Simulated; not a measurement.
# TaGa3, r2SCAN: a self-consistent calculation at fixed positions

Program: an electronic-structure code (development build), plane waves with its own PAW datasets. The cell is disordered. It was generated, and needn't be a real material.

## Input

Lengths are in Å, energies in eV and positions fractional. Keys for the starting density, mixing and convergence are left out.

```yaml
crystal:
  lattice:
    - [3.712518, 0.575288, 0.24409]
    - [0.720193, 4.49478, 0.63389]
    - [-0.479359, -0.838644, 4.06585]
  atoms:
    - { symbol: Ta, position: [0.053422, 0.968478, 0.04112] }
    - { symbol: Ga, position: [0.606054, 0.923253, 0.509402] }
    - { symbol: Ga, position: [0.035928, 0.444534, 0.689645] }
    - { symbol: Ga, position: [0.427783, 0.403207, 0.244261] }
kpoints:
  mp_grid: { grid: [5, 4, 4], shift: [0.0, 0.0, 0.0] }
magnetization:
  spin_polarized: false
scf:
  occupations: { method: tetrahedron }
  lower_state_search: "off"
hamiltonian:
  pseudopotentials: { kind: paw }
  xc: r2scan
basis:
  ecutwfc: 500
```

## Result

- Free energy: -21313.6771 eV per cell, -5328.4193 eV per atom (its zero depends on the PAW datasets)
- Valence electrons: 52
- k-points at the start of the run: 42
- Spin: not polarised

Electrons near each atom are the smooth valence density's integral over a sphere (radii in Å: Ta 1.40, Ga 1.40). The spheres may overlap, only waves up to 11 Å⁻¹ are summed, and the values aren't ionic charges.

| Atom | Electrons |
|---|---|
| Ta 1 | 11.15 |
| Ga 2 | 12.38 |
| Ga 3 | 12.31 |
| Ga 4 | 12.38 |

Long-wave Fourier components of the smooth valence density, as its integral over the cell times exp(-iG·r), in electrons:

| h k l | d, Å | Re | Im |
|---|---|---|---|
| 0 1 0 | 4.358 | -0.40 | -3.02 |
| 0 0 1 | 4.158 | -5.40 | -2.41 |
| 1 0 0 | 3.570 | 0.39 | -3.00 |
| 1 1 0 | 3.306 | -7.02 | 7.96 |
| 0 1 -1 | 3.099 | 3.38 | -0.37 |
| 0 1 1 | 2.925 | -1.31 | -3.61 |
| 1 0 -1 | 2.791 | 11.7 | -20.6 |
| 1 1 -1 | 2.722 | 9.11 | 12.4 |
| 1 0 1 | 2.633 | 5.58 | 7.18 |
| 1 1 1 | 2.472 | 23.6 | -14.7 |
| 1 -1 0 | 2.420 | 2.00 | 8.02 |
| 1 2 0 | 2.183 | 4.23 | -5.91 |
| 0 2 0 | 2.179 | 16.0 | 19.2 |
| 1 -1 -1 | 2.098 | 14.2 | 3.68 |

This state isn't known to be the ground state.
